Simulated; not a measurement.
# Pr4O8Cr2, a composed functional: a self-consistent calculation at fixed positions

Program: an electronic-structure code (development build), plane waves with its own PAW datasets. The cell is a slab in vacuum. It was generated, and needn't be a real material.

## Input

Lengths are in Å, energies in eV and positions fractional. Keys for the starting density, mixing and convergence are left out.

```yaml
crystal:
  lattice:
    - [5.76791, 0.0, 0.0]
    - [-2.541843, -5.179796, 0.0]
    - [0.0, 0.0, 23.31557825]
  atoms:
    - { symbol: Pr, position: [0.825461, 0.167583, 0.36776567] }
    - { symbol: Pr, position: [0.197247, 0.791642, 0.53946077] }
    - { symbol: O, position: [0.80481, 0.731666, 0.36456312] }
    - { symbol: O, position: [0.219181, 0.284587, 0.5368682] }
    - { symbol: O, position: [0.749521, 0.829396, 0.53757341] }
    - { symbol: O, position: [0.24744, 0.19185, 0.37593817] }
    - { symbol: O, position: [0.783498, 0.25398, 0.5905634] }
    - { symbol: O, position: [0.27011, 0.753106, 0.43723879] }
    - { symbol: O, position: [0.276609, 0.761154, 0.63543688] }
    - { symbol: O, position: [0.774503, 0.227813, 0.47573043] }
    - { symbol: Pr, position: [0.498178, 0.488836, 0.45669108] }
    - { symbol: Pr, position: [0.517736, 0.496144, 0.61836123] }
    - { symbol: Cr, position: [0.11394, 0.847902, 0.36715497] }
    - { symbol: Cr, position: [0.878414, 0.151236, 0.53253585] }
kpoints:
  mp_grid: { grid: [4, 4, 1], shift: [0.5, 0.5, 0.0] }
magnetization:
  spin_polarized: false
scf:
  occupations: { method: fermi_dirac }
  lower_state_search: "off"
hamiltonian:
  pseudopotentials: { kind: paw }
  xc: { exchange: { rpw86: 0.46, slater: 0.54 }, correlation: pbe }
efield:
  axis: 3
  dipole_correction: true
  amplitude: 0.195
basis:
  ecutwfc: 420
```

## Result

- Free energy: -38473.9542 eV per cell, -2748.1396 eV per atom (its zero depends on the PAW datasets)
- Energy extrapolated to zero smearing: -38472.8548 eV per cell
- Valence electrons: 128
- k-points at the start of the run: 8
- Spin: not polarised

Electrons near each atom are the smooth valence density's integral over a sphere (radii in Å: Pr 1.40, O 0.95, Cr 1.40). The spheres may overlap, only waves up to 11 Å⁻¹ are summed, and the values aren't ionic charges.

| Atom | Electrons |
|---|---|
| Pr 1 | 10.39 |
| Pr 2 | 10.42 |
| O 3 | 5.73 |
| O 4 | 5.68 |
| O 5 | 5.71 |
| O 6 | 5.62 |
| O 7 | 5.65 |
| O 8 | 5.53 |
| O 9 | 5.47 |
| O 10 | 5.76 |
| Pr 11 | 10.39 |
| Pr 12 | 10.36 |
| Cr 13 | 14.77 |
| Cr 14 | 16.70 |

Long-wave Fourier components of the smooth valence density, as its integral over the cell times exp(-iG·r), in electrons:

| h k l | d, Å | Re | Im |
|---|---|---|---|
| 0 0 1 | 23.316 | -106 | -10.0 |
| 0 0 2 | 11.658 | 53.4 | 9.76 |
| 0 0 3 | 7.772 | -2.03 | 2.46 |
| 0 0 4 | 5.829 | -22.3 | -18.7 |
| 0 1 0 | 5.180 | 6.02 | 0.42 |
| 1 0 0 | 5.178 | 9.60 | -0.04 |
| 0 1 1 | 5.056 | -2.62 | -8.41 |
| 0 1 -1 | 5.056 | -6.08 | 12.6 |
| 1 0 1 | 5.055 | -7.39 | -13.1 |
| 1 0 -1 | 5.055 | -7.11 | 10.9 |
| 1 -1 0 | 4.896 | 0.62 | 4.88 |
| 1 -1 1 | 4.792 | -8.43 | -10.9 |
| 1 -1 -1 | 4.792 | 8.22 | -3.69 |
| 0 1 2 | 4.734 | -2.75 | 4.53 |

This state isn't known to be the ground state.
